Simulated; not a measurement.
# As2Ge2, PBE: a self-consistent calculation at fixed positions

Program: an electronic-structure code (development build), plane waves with its own PAW datasets. The cell is disordered. It was generated, and needn't be a real material.

## Input

Lengths are in Å, energies in eV and positions fractional. Keys for the starting density, mixing and convergence are left out.

```yaml
crystal:
  lattice:
    - [4.631885, -0.13681, -0.651341]
    - [0.275441, 4.247749, -0.131968]
    - [-0.433821, 0.108708, 4.233498]
  atoms:
    - { symbol: As, position: [0.528966, 0.189864, 0.586968] }
    - { symbol: As, position: [0.088903, 0.26409, 0.965356] }
    - { symbol: Ge, position: [0.477554, 0.747834, 0.069691] }
    - { symbol: Ge, position: [0.040391, 0.822468, 0.449752] }
kpoints:
  mp_grid: { grid: [4, 4, 4], shift: [0.5, 0.5, 0.0] }
magnetization:
  spin_polarized: false
scf:
  occupations: { method: fermi_dirac }
  lower_state_search: "off"
hamiltonian:
  pseudopotentials: { kind: paw }
  xc: pbe
basis:
  ecutwfc: 420
```

## Result

- Free energy: -18300.6434 eV per cell, -4575.1609 eV per atom (its zero depends on the PAW datasets)
- Energy extrapolated to zero smearing: -18300.6071 eV per cell
- Valence electrons: 58
- k-points at the start of the run: 32
- Spin: not polarised

Electrons near each atom are the smooth valence density's integral over a sphere (radii in Å: As 1.40, Ge 1.40). The spheres may overlap, only waves up to 11 Å⁻¹ are summed, and the values aren't ionic charges.

| Atom | Electrons |
|---|---|
| As 1 | 13.84 |
| As 2 | 13.85 |
| Ge 3 | 12.72 |
| Ge 4 | 12.70 |

Long-wave Fourier components of the smooth valence density, as its integral over the cell times exp(-iG·r), in electrons:

| h k l | d, Å | Re | Im |
|---|---|---|---|
| 1 0 0 | 4.540 | -1.92 | -8.81 |
| 0 1 0 | 4.255 | 8.16 | -1.62 |
| 0 0 1 | 4.133 | 0.95 | 0.51 |
| 1 0 -1 | 3.502 | 0.58 | -3.84 |
| 1 1 0 | 3.164 | -0.29 | -0.37 |
| 1 -1 0 | 3.048 | -0.10 | 0.58 |
| 0 1 -1 | 2.969 | -21.7 | -1.75 |
| 0 1 1 | 2.961 | 5.54 | -0.81 |
| 1 1 -1 | 2.747 | -3.49 | -25.3 |
| 1 0 1 | 2.746 | -1.89 | -7.33 |
| 1 -1 -1 | 2.664 | 2.19 | 32.7 |
| 1 1 1 | 2.329 | -11.7 | -30.6 |
| 1 -1 1 | 2.285 | 7.75 | 26.2 |
| 2 0 0 | 2.270 | 25.7 | -11.8 |

This state isn't known to be the ground state.
